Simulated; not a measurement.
# Ni2Rh2, a composed functional: a self-consistent calculation at fixed positions

Program: an electronic-structure code (development build), plane waves with its own PAW datasets. The cell is a known structure type with other elements put in, then strained and with its atoms displaced. It was generated, and needn't be a real material.

## Input

Lengths are in Å, energies in eV and positions fractional. Keys for the starting density, mixing and convergence are left out.

```yaml
crystal:
  lattice:
    - [3.833087, -0.008475, 0.006653]
    - [-0.008475, 3.851077, 0.01332]
    - [0.006027, 0.012066, 3.509314]
  atoms:
    - { symbol: Ni, position: [0.503163, 0.441922, 0.951769] }
    - { symbol: Rh, position: [0.984592, 0.455812, 0.401428] }
    - { symbol: Rh, position: [0.522912, 0.998976, 0.502416] }
    - { symbol: Ni, position: [0.006761, 0.955396, 0.991803] }
kpoints:
  mp_grid: { grid: [5, 5, 5], shift: [0.0, 0.0, 0.5] }
magnetization:
  spin_polarized: false
scf:
  occupations: { method: fermi_dirac }
  lower_state_search: "off"
hamiltonian:
  pseudopotentials: { kind: paw }
  xc: { exchange: { b88: 0.67, slater: 0.33 }, correlation: lyp }
basis:
  ecutwfc: 420
```

## Result

- Free energy: -24334.2149 eV per cell, -6083.5537 eV per atom (its zero depends on the PAW datasets)
- Energy extrapolated to zero smearing: -24334.0820 eV per cell
- Valence electrons: 70
- k-points at the start of the run: 63
- Spin: not polarised

Electrons near each atom are the smooth valence density's integral over a sphere (radii in Å: Ni 1.38, Rh 1.40). The spheres may overlap, only waves up to 11 Å⁻¹ are summed, and the values aren't ionic charges.

| Atom | Electrons |
|---|---|
| Ni 1 | 17.91 |
| Rh 2 | 16.42 |
| Rh 3 | 16.43 |
| Ni 4 | 17.88 |

Long-wave Fourier components of the smooth valence density, as its integral over the cell times exp(-iG·r), in electrons:

| h k l | d, Å | Re | Im |
|---|---|---|---|
| 0 1 0 | 3.851 | 0.89 | -4.61 |
| 1 0 0 | 3.833 | 0.06 | 2.70 |
| 0 0 1 | 3.509 | 6.67 | -1.69 |
| 1 -1 0 | 2.723 | 4.97 | -5.75 |
| 1 1 0 | 2.711 | 5.97 | 5.19 |
| 0 1 1 | 2.603 | -1.50 | 3.68 |
| 1 0 1 | 2.593 | 2.68 | -11.0 |
| 0 1 -1 | 2.585 | -0.83 | -1.23 |
| 1 0 -1 | 2.584 | 1.76 | 6.25 |
| 1 -1 -1 | 2.154 | 31.3 | -17.4 |
| 1 1 1 | 2.153 | 30.8 | 14.9 |
| 1 -1 1 | 2.149 | 35.6 | -1.96 |
| 1 1 -1 | 2.138 | 36.2 | -0.16 |
| 0 2 0 | 1.925 | 27.7 | 15.5 |

This state isn't known to be the ground state.
